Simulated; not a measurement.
# Cu2Fe2S4Mn, a composed functional: a self-consistent calculation at fixed positions

Program: an electronic-structure code (development build), plane waves with its own PAW datasets. The cell is a crystal's, with a point defect. It was generated, and needn't be a real material.

## Input

Lengths are in Å, energies in eV and positions fractional. Keys for the starting density, mixing and convergence are left out.

```yaml
crystal:
  lattice:
    - [0.037395, 5.399288, 0.03333]
    - [5.323056, 0.037395, 0.012969]
    - [2.667479, 2.685584, -5.250763]
  atoms:
    - { symbol: Cu, position: [0.998856, 0.993863, 0.997632] }
    - { symbol: Cu, position: [0.756145, 0.230582, 0.515686] }
    - { symbol: Fe, position: [0.499149, 0.48913, 0.979319] }
    - { symbol: Fe, position: [0.26528, 0.739454, 0.502185] }
    - { symbol: S, position: [0.362293, 0.373183, 0.774174] }
    - { symbol: S, position: [0.586296, 0.077125, 0.284541] }
    - { symbol: S, position: [0.900281, 0.858549, 0.733217] }
    - { symbol: S, position: [0.160805, 0.656319, 0.21486] }
    - { symbol: Mn, position: [0.972886, 0.446488, 0.02548] }
kpoints:
  mp_grid: { grid: [4, 4, 4], shift: [0.5, 0.0, 0.5] }
magnetization:
  spin_polarized: false
scf:
  occupations: { method: fermi_dirac }
  lower_state_search: "off"
hamiltonian:
  pseudopotentials: { kind: paw }
  xc: { exchange: rpw86, correlation: pbe }
basis:
  ecutwfc: 420
```

## Result

- Free energy: -29907.8084 eV per cell, -3323.0898 eV per atom (its zero depends on the PAW datasets)
- Energy extrapolated to zero smearing: -29907.6381 eV per cell
- Valence electrons: 109
- k-points at the start of the run: 32
- Spin: not polarised

Electrons near each atom are the smooth valence density's integral over a sphere (radii in Å: Cu 1.40, Fe 1.40, S 1.32, Mn 1.40). The spheres may overlap, only waves up to 11 Å⁻¹ are summed, and the values aren't ionic charges.

| Atom | Electrons |
|---|---|
| Cu 1 | 18.86 |
| Cu 2 | 18.54 |
| Fe 3 | 15.98 |
| Fe 4 | 16.16 |
| S 5 | 5.79 |
| S 6 | 5.59 |
| S 7 | 5.56 |
| S 8 | 5.48 |
| Mn 9 | 14.82 |

Long-wave Fourier components of the smooth valence density, as its integral over the cell times exp(-iG·r), in electrons:

| h k l | d, Å | Re | Im |
|---|---|---|---|
| 0 0 1 | 5.274 | 13.1 | 2.01 |
| 1 0 0 | 4.830 | 14.3 | 3.11 |
| 1 0 1 | 4.782 | 15.0 | -4.32 |
| 0 1 0 | 4.761 | -6.65 | -5.62 |
| 0 1 1 | 4.743 | -9.74 | -2.25 |
| 1 1 1 | 3.817 | -11.6 | 0.85 |
| 1 -1 0 | 3.764 | -11.3 | 4.89 |
| 1 1 0 | 3.110 | 43.0 | 7.59 |
| 1 1 2 | 3.074 | 41.6 | -10.1 |
| 1 -1 -1 | 3.071 | 41.0 | -15.9 |
| 1 -1 1 | 3.056 | 42.6 | 8.67 |
| 1 0 -1 | 2.963 | 15.4 | -0.91 |
| 0 1 -1 | 2.940 | -10.1 | 0.13 |
| 1 0 2 | 2.930 | 15.3 | -2.43 |

This state isn't known to be the ground state.
